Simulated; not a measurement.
# Sc2Au2Si2, a composed functional: a self-consistent calculation at fixed positions

Program: an electronic-structure code (development build), plane waves with its own PAW datasets. The cell is strained, with displaced atoms. It was generated, and needn't be a real material.

## Input

Lengths are in Å, energies in eV and positions fractional. Keys for the starting density, mixing and convergence are left out.

```yaml
crystal:
  lattice:
    - [4.129792, 0.006328, 0.002291]
    - [-2.059416, 3.562853, 0.003461]
    - [0.0037, 0.008591, 6.732731]
  atoms:
    - { symbol: Sc, position: [0.994661, 0.99739, 0.529344] }
    - { symbol: Au, position: [0.651598, 0.316761, 0.218081] }
    - { symbol: Au, position: [0.718559, 0.34854, 0.802797] }
    - { symbol: Sc, position: [0.959666, 0.995201, 0.976344] }
    - { symbol: Si, position: [0.355254, 0.701378, 0.292289] }
    - { symbol: Si, position: [0.355314, 0.705267, 0.672675] }
kpoints:
  mp_grid: { grid: [3, 3, 2], shift: [0, 0, 0] }
magnetization:
  spin_polarized: false
scf:
  occupations: { method: cold, width: 0.0142 }
hamiltonian:
  pseudopotentials: { kind: paw }
  xc: { exchange: pbe, correlation: pbe, exx: { coeff: 0.094 } }
basis:
  ecutwfc: 420
```

## Result

The hybrid ran on the mesh above. Its free energy and density were then corrected to a 5×5×3 mesh, by adding the change that a PBE run showed between the two meshes.

- Free energy: -31845.5603 eV per cell, -5307.5934 eV per atom (its zero depends on the PAW datasets)
- Valence electrons: 68
- k-points at the start of the run: 10
- Spin: not polarised

Electrons near each atom are the smooth valence density's integral over a sphere (radii in Å: Sc 1.40, Au 1.40, Si 1.40). The spheres may overlap, only waves up to 11 Å⁻¹ are summed, and the values aren't ionic charges.

| Atom | Electrons |
|---|---|
| Sc 1 | 9.81 |
| Au 2 | 18.24 |
| Au 3 | 18.31 |
| Sc 4 | 9.80 |
| Si 5 | 3.78 |
| Si 6 | 3.80 |

Long-wave Fourier components of the smooth valence density, as the integral over the cell of the density times exp(-iG·r), in electrons:

| h k l | d, Å | Re | Im |
|---|---|---|---|
| 0 0 1 | 6.733 | 6.74 | 2.33 |
| 1 0 0 | 3.579 | 1.84 | 23.6 |
| 1 -1 0 | 3.569 | -3.58 | -16.9 |
| 0 1 0 | 3.566 | 0.33 | -19.6 |
| 0 0 2 | 3.366 | -10.9 | 1.95 |
| 1 0 1 | 3.163 | -3.73 | 15.0 |
| 1 0 -1 | 3.157 | 0.19 | 1.13 |
| 0 1 1 | 3.155 | -4.57 | -5.88 |
| 1 -1 -1 | 3.154 | -1.50 | -4.79 |
| 1 -1 1 | 3.153 | -5.65 | -4.03 |
| 0 1 -1 | 3.148 | -1.48 | -6.69 |
| 1 0 2 | 2.455 | 13.4 | -11.7 |
| 0 1 2 | 2.451 | 19.3 | 11.3 |
| 1 -1 -2 | 2.449 | 18.6 | 15.8 |

This state isn't known to be the ground state.
